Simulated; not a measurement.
# H3O7PrBa2, PBE: a self-consistent calculation at fixed positions

Program: an electronic-structure code (development build), plane waves with its own PAW datasets. The cell is disordered. It was generated, and needn't be a real material.

## Input

Lengths are in Å, energies in eV and positions fractional. Keys for the starting density, mixing and convergence are left out.

```yaml
crystal:
  lattice:
    - [6.138856, -0.118189, -0.557369]
    - [-0.299157, 4.890319, -0.873388]
    - [-0.04363, -0.675404, 6.188789]
  atoms:
    - { symbol: H, position: [0.751578, 0.767978, 0.278245] }
    - { symbol: O, position: [0.173203, 0.717931, 0.423715] }
    - { symbol: Pr, position: [0.987665, 0.902689, 0.988091] }
    - { symbol: O, position: [0.810816, 0.401474, 0.010683] }
    - { symbol: O, position: [0.618681, 0.64442, 0.994662] }
    - { symbol: O, position: [0.378177, 0.237153, 0.214076] }
    - { symbol: O, position: [0.628193, 0.76297, 0.704292] }
    - { symbol: H, position: [0.177856, 0.98644, 0.35351] }
    - { symbol: H, position: [0.377607, 0.97263, 0.300596] }
    - { symbol: O, position: [0.374773, 0.752467, 0.907428] }
    - { symbol: O, position: [0.262414, 0.564097, 0.102181] }
    - { symbol: Ba, position: [0.857631, 0.353035, 0.483203] }
    - { symbol: Ba, position: [0.379649, 0.191132, 0.728068] }
kpoints:
  mp_grid: { grid: [3, 4, 3], shift: [0.0, 0.5, 0.5] }
magnetization:
  spin_polarized: false
scf:
  occupations: { method: fermi_dirac }
  lower_state_search: "off"
hamiltonian:
  pseudopotentials: { kind: paw }
  xc: pbe
basis:
  ecutwfc: 420
```

## Result

- Free energy: -22839.6727 eV per cell, -1756.8979 eV per atom (its zero depends on the PAW datasets)
- Energy extrapolated to zero smearing: -22839.4051 eV per cell
- Valence electrons: 78
- k-points at the start of the run: 18
- Spin: not polarised

Electrons near each atom are the smooth valence density's integral over a sphere (radii in Å: H 0.66, O 0.95, Pr 1.40, Ba 1.40). The spheres may overlap, only waves up to 11 Å⁻¹ are summed, and the values aren't ionic charges.

| Atom | Electrons |
|---|---|
| H 1 | 0.51 |
| O 2 | 5.39 |
| Pr 3 | 10.31 |
| O 4 | 5.46 |
| O 5 | 5.37 |
| O 6 | 5.35 |
| O 7 | 5.44 |
| H 8 | 0.57 |
| H 9 | 0.50 |
| O 10 | 5.43 |
| O 11 | 5.33 |
| Ba 12 | 7.37 |
| Ba 13 | 7.43 |

Long-wave Fourier components of the smooth valence density, as its integral over the cell times exp(-iG·r), in electrons:

| h k l | d, Å | Re | Im |
|---|---|---|---|
| 1 0 0 | 6.111 | -2.79 | -4.38 |
| 0 0 1 | 5.934 | 15.8 | 1.54 |
| 0 1 0 | 4.756 | -5.33 | 9.34 |
| 1 0 -1 | 4.531 | 4.34 | 7.38 |
| 0 1 -1 | 4.378 | 3.27 | 4.15 |
| 1 0 1 | 4.027 | -8.22 | -5.56 |
| 1 -1 0 | 3.936 | 0.91 | -4.73 |
| 1 1 0 | 3.594 | 4.16 | -4.35 |
| 1 1 -1 | 3.560 | -1.29 | 3.24 |
| 1 -1 1 | 3.558 | 6.66 | 5.16 |
| 0 1 1 | 3.278 | -7.18 | 10.6 |
| 1 -1 -1 | 3.058 | 12.1 | -1.85 |
| 2 0 0 | 3.055 | -5.83 | 8.33 |
| 0 0 2 | 2.967 | 10.8 | 0.52 |

This state isn't known to be the ground state.
